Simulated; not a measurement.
# O2SbLi, PBE: a self-consistent calculation at fixed positions

Program: an electronic-structure code (development build), plane waves with its own PAW datasets. The cell is a known structure type with other elements put in, at an estimated volume, with no exact symmetry. It was generated, and needn't be a real material.

## Input

Lengths are in Å, energies in eV and positions fractional. Keys for the starting density, mixing and convergence are left out.

```yaml
crystal:
  lattice:
    - [3.22413621, -0.00512156, 0.09052977]
    - [-1.61650349, 2.77649778, -0.04009835]
    - [-1.46360244, 0.93708812, 5.3274316]
  atoms:
    - { symbol: O, position: [0.284947, 0.848403, 0.663119] }
    - { symbol: O, position: [0.796624, 0.308728, 0.239994] }
    - { symbol: Sb, position: [0.507184, 0.478566, 0.532512] }
    - { symbol: Li, position: [0.0543, 0.026854, 0.012731] }
kpoints:
  mp_grid: { grid: [6, 7, 4], shift: [0.0, 0.0, 0.0] }
magnetization:
  spin_polarized: false
scf:
  occupations: { method: gaussian, width: 0.0401 }
  lower_state_search: "off"
hamiltonian:
  pseudopotentials: { kind: paw }
  xc: pbe
basis:
  ecutwfc: 420
```

## Result

- Free energy: -7821.3231 eV per cell, -1955.3308 eV per atom (its zero depends on the PAW datasets)
- Energy extrapolated to zero smearing: -7821.3231 eV per cell
- Valence electrons: 30
- k-points at the start of the run: 86
- Spin: not polarised

Electrons near each atom are the smooth valence density's integral over a sphere (radii in Å: O 0.95, Sb 1.40, Li 1.40). The spheres may overlap, only waves up to 11 Å⁻¹ are summed, and the values aren't ionic charges.

| Atom | Electrons |
|---|---|
| O 1 | 5.96 |
| O 2 | 5.59 |
| Sb 3 | 13.84 |
| Li 4 | 2.72 |

Long-wave Fourier components of the smooth valence density, as the integral over the cell of the density times exp(-iG·r), in electrons:

| h k l | d, Å | Re | Im |
|---|---|---|---|
| 0 0 1 | 5.365 | -12.1 | 1.34 |
| 1 0 0 | 2.764 | -6.30 | -0.22 |
| 0 1 0 | 2.732 | -5.43 | -1.77 |
| 1 -1 -1 | 2.727 | -5.79 | -0.43 |
| 0 0 2 | 2.682 | 3.03 | -7.78 |
| 1 -1 0 | 2.674 | 1.62 | -3.67 |
| 0 1 1 | 2.626 | 1.54 | 0.49 |
| 1 0 -1 | 2.589 | 2.65 | 4.98 |
| 1 0 1 | 2.344 | 15.4 | -2.14 |
| 0 1 -1 | 2.280 | 12.7 | -2.70 |
| 1 -1 -2 | 2.244 | 14.4 | -0.88 |
| 1 -1 1 | 2.158 | -2.22 | 3.31 |
| 0 1 2 | 2.105 | -2.35 | 1.41 |
| 1 0 -2 | 2.054 | -2.41 | -4.42 |

This state isn't known to be the ground state.
